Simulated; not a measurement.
# Y3Ga3Mg3, PBE: a self-consistent calculation at fixed positions

Program: an electronic-structure code (development build), plane waves with its own PAW datasets. The cell is strained, with displaced atoms. It was generated, and needn't be a real material.

## Input

Lengths are in Å, energies in eV and positions fractional. Keys for the starting density, mixing and convergence are left out.

```yaml
crystal:
  lattice:
    - [3.505309, 6.058643, 0.142447]
    - [-3.683436, 6.161484, 0.079039]
    - [0.038561, 0.077766, 4.34965]
  atoms:
    - { symbol: "Y", position: [0.567914, 0.432851, 0.492462] }
    - { symbol: "Y", position: [0.419705, 0.999883, 0.50024] }
    - { symbol: "Y", position: [0.998165, 0.573464, 0.498112] }
    - { symbol: Ga, position: [0.331831, 0.3386, 0.995791] }
    - { symbol: Ga, position: [0.670139, 0.667748, 0.002005] }
    - { symbol: Ga, position: [0.000424, 9.6e-05, 0.497596] }
    - { symbol: Mg, position: [0.252062, 0.751669, 0.99952] }
    - { symbol: Mg, position: [0.763117, 0.999018, 0.009137] }
    - { symbol: Mg, position: [0.996, 0.237353, 0.999648] }
kpoints:
  mp_grid: { grid: [3, 3, 4], shift: [0.5, 0.5, 0.5] }
magnetization:
  spin_polarized: false
scf:
  occupations: { method: fermi_dirac }
  lower_state_search: "off"
hamiltonian:
  pseudopotentials: { kind: paw }
  xc: pbe
basis:
  ecutwfc: 420
```

## Result

- Free energy: -28670.8579 eV per cell, -3185.6509 eV per atom (its zero depends on the PAW datasets)
- Energy extrapolated to zero smearing: -28670.8282 eV per cell
- Valence electrons: 102
- k-points at the start of the run: 18
- Spin: not polarised

Electrons near each atom are the smooth valence density's integral over a sphere (radii in Å: Y 1.40, Ga 1.40, Mg 1.40). The spheres may overlap, only waves up to 11 Å⁻¹ are summed, and the values aren't ionic charges.

| Atom | Electrons |
|---|---|
| Y 1 | 8.89 |
| Y 2 | 8.88 |
| Y 3 | 8.88 |
| Ga 4 | 12.19 |
| Ga 5 | 12.22 |
| Ga 6 | 12.18 |
| Mg 7 | 9.10 |
| Mg 8 | 9.07 |
| Mg 9 | 9.08 |

Long-wave Fourier components of the smooth valence density, as its integral over the cell times exp(-iG·r), in electrons:

| h k l | d, Å | Re | Im |
|---|---|---|---|
| 0 1 0 | 6.274 | 2.25 | 0.65 |
| 1 0 0 | 6.115 | 2.87 | -0.28 |
| 1 1 0 | 6.105 | 3.60 | -0.39 |
| 0 0 1 | 4.347 | 13.4 | -0.88 |
| 1 1 1 | 3.604 | -5.95 | 0.00 |
| 1 0 1 | 3.601 | -5.67 | 0.57 |
| 1 -1 0 | 3.593 | 16.6 | 4.93 |
| 1 2 0 | 3.587 | 16.0 | 2.35 |
| 0 1 1 | 3.577 | -6.56 | -0.27 |
| 0 1 -1 | 3.569 | -7.04 | 0.37 |
| 2 1 0 | 3.498 | 15.1 | -4.22 |
| 1 0 -1 | 3.487 | -7.45 | 0.66 |
| 1 1 -1 | 3.482 | -6.18 | 0.90 |
| 0 2 0 | 3.137 | 5.68 | -0.83 |

This state isn't known to be the ground state.
